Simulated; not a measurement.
# RbCd4As3, PBEsol: a self-consistent calculation at fixed positions

Program: an electronic-structure code (development build), plane waves with its own PAW datasets. The cell matches entry 4326073 of the Crystallography Open Database, at 1.037 times its volume per atom.

## Input

Lengths are in Å, energies in eV and positions fractional. Keys for the starting density, mixing and convergence are left out.

```yaml
crystal:
  lattice:
    - [2.26489446, 1.30763848, 12.46555358]
    - [-2.26489446, 1.30763848, 12.46555358]
    - [0.0, -2.61527695, 12.46555358]
  atoms:
    - { symbol: Rb, position: [0.5, 0.5, 0.5] }
    - { symbol: Cd, position: [0.08647, 0.08647, 0.08647] }
    - { symbol: Cd, position: [0.91353, 0.91353, 0.91353] }
    - { symbol: Cd, position: [0.30242, 0.30242, 0.30242] }
    - { symbol: Cd, position: [0.69758, 0.69758, 0.69758] }
    - { symbol: As, position: [0.231, 0.231, 0.231] }
    - { symbol: As, position: [0.769, 0.769, 0.769] }
    - { symbol: As, position: [0.0, 0.0, 0.0] }
kpoints:
  mp_grid: { grid: [5, 5, 5], shift: [0.5, 0.5, 0.5] }
magnetization:
  spin_polarized: false
scf:
  occupations: { method: fermi_dirac }
  lower_state_search: "off"
hamiltonian:
  pseudopotentials: { kind: paw }
  xc: pbesol
basis:
  ecutwfc: 420
```

## Result

- Free energy: -50393.8800 eV per cell, -6299.2350 eV per atom (its zero depends on the PAW datasets)
- Energy extrapolated to zero smearing: -50393.8665 eV per cell
- Valence electrons: 134
- k-points at the start of the run: 19
- Spin: not polarised

Electrons near each atom are the smooth valence density's integral over a sphere (radii in Å: Rb 1.40, Cd 1.40, As 1.40). The spheres may overlap, only waves up to 11 Å⁻¹ are summed, and the values aren't ionic charges.

| Atom | Electrons |
|---|---|
| Rb 1 | 7.46 |
| Cd 2 | 18.73 |
| Cd 3 | 18.73 |
| Cd 4 | 18.67 |
| Cd 5 | 18.67 |
| As 6 | 14.05 |
| As 7 | 14.05 |
| As 8 | 13.96 |

Long-wave Fourier components of the smooth valence density, as its integral over the cell times exp(-iG·r), in electrons:

| h k l | d, Å | Re | Im |
|---|---|---|---|
| 1 1 1 | 12.466 | 26.1 | 0.00 |
| 2 2 2 | 6.233 | -21.3 | 0.00 |
| 3 3 3 | 4.155 | 27.5 | 0.00 |
| 0 0 1 | 3.901 | 25.5 | 0.00 |
| 0 1 0 | 3.901 | 25.5 | 0.00 |
| 1 0 0 | 3.901 | 25.5 | 0.00 |
| 1 1 0 | 3.839 | -15.6 | 0.00 |
| 0 1 1 | 3.839 | -15.6 | 0.00 |
| 1 0 1 | 3.839 | -15.6 | 0.00 |
| 1 1 2 | 3.617 | 26.9 | 0.00 |
| 1 2 1 | 3.617 | 26.9 | 0.00 |
| 2 1 1 | 3.617 | 26.9 | 0.00 |
| 2 2 1 | 3.474 | -37.5 | 0.00 |
| 1 2 2 | 3.474 | -37.5 | 0.00 |

This state isn't known to be the ground state.
